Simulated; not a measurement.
# Mn2O4H2, r2SCAN +U: a self-consistent calculation at fixed positions

Program: an electronic-structure code (development build), plane waves with its own PAW datasets. The cell is a known structure type with other elements put in, at an estimated volume. It was generated, and needn't be a real material.

## Input

Lengths are in Å, energies in eV and positions fractional. Keys for the starting density, mixing and convergence are left out.

```yaml
crystal:
  lattice:
    - [1.51510203, 0.87474108, 4.53327348]
    - [-1.51510203, 2.62423433, 0.0]
    - [4.5453061, -0.87474108, -4.53327348]
  atoms:
    - { symbol: Mn, position: [0.0, 0.0, 0.0] }
    - { symbol: Mn, position: [0.5, 0.0, 0.5] }
    - { symbol: O, position: [0.215, 0.3925, 0.3925] }
    - { symbol: O, position: [0.715, 0.3925, 0.8925] }
    - { symbol: O, position: [0.3492, 0.5754, 0.0754] }
    - { symbol: O, position: [0.8492, 0.5754, 0.5754] }
    - { symbol: H, position: [0.4806, 0.5097, 0.0097] }
    - { symbol: H, position: [0.9806, 0.5097, 0.5097] }
kpoints:
  mp_grid: { grid: [4, 7, 4], shift: [0.5, 0.0, 0.0] }
magnetization:
  spin_polarized: true
scf:
  occupations: { method: fermi_dirac }
hamiltonian:
  pseudopotentials: { kind: paw }
  xc: r2scan
  hubbard:
    projectors: all-electron-ortho-atomic
    sites: [{ species: Mn, l: d, u_eff: 4.02 }]
basis:
  ecutwfc: 500
```

## Result

- Free energy: -10112.6527 eV per cell, -1264.0816 eV per atom (its zero depends on the PAW datasets)
- Energy extrapolated to zero smearing: -10112.6200 eV per cell
- Valence electrons: 56
- k-points at the start of the run: 56
- Spin: collinear
- Total spin moment of the cell: about 8.0 μB

Electrons near each atom are the smooth valence density's integral over a sphere (radii in Å: Mn 1.40, O 0.95, H 0.66). The spheres may overlap, only waves up to 11 Å⁻¹ are summed, and the values aren't ionic charges. The spin moments are the program's own, from other spheres that don't overlap.

| Atom | Electrons | Spin moment, μB |
|---|---|---|
| Mn 1 | 14.88 | 3.62 |
| Mn 2 | 14.88 | 3.62 |
| O 3 | 5.80 | -0.15 |
| O 4 | 5.80 | -0.15 |
| O 5 | 5.97 | -0.02 |
| O 6 | 5.97 | -0.02 |
| H 7 | 1.29 | 0.00 |
| H 8 | 1.29 | 0.00 |

Long-wave Fourier components of the smooth valence density, as the integral over the cell of the density times exp(-iG·r), in electrons:

| h k l | d, Å | Re | Im |
|---|---|---|---|
| 1 0 -1 | 4.533 | 26.3 | -1.35 |
| 0 1 0 | 2.577 | 4.16 | -1.35 |
| 0 1 -2 | 2.577 | 4.16 | 1.35 |
| 1 0 1 | 2.577 | 4.16 | 1.35 |
| 0 0 2 | 2.448 | 25.0 | 1.17 |
| 1 1 -1 | 2.448 | 25.0 | -1.17 |
| 1 -1 1 | 2.448 | 25.0 | -1.17 |
| 2 0 -2 | 2.267 | 6.38 | 8.04 |
| 1 -1 -1 | 2.077 | 8.44 | 3.66 |
| 1 1 -3 | 2.077 | 8.44 | 3.66 |
| 2 0 0 | 2.077 | 8.44 | 3.66 |
| 1 0 -3 | 1.889 | 23.2 | -5.49 |
| 2 1 -2 | 1.889 | 23.2 | -5.49 |
| 2 -1 0 | 1.889 | 23.2 | -5.49 |

This state isn't known to be the ground state.
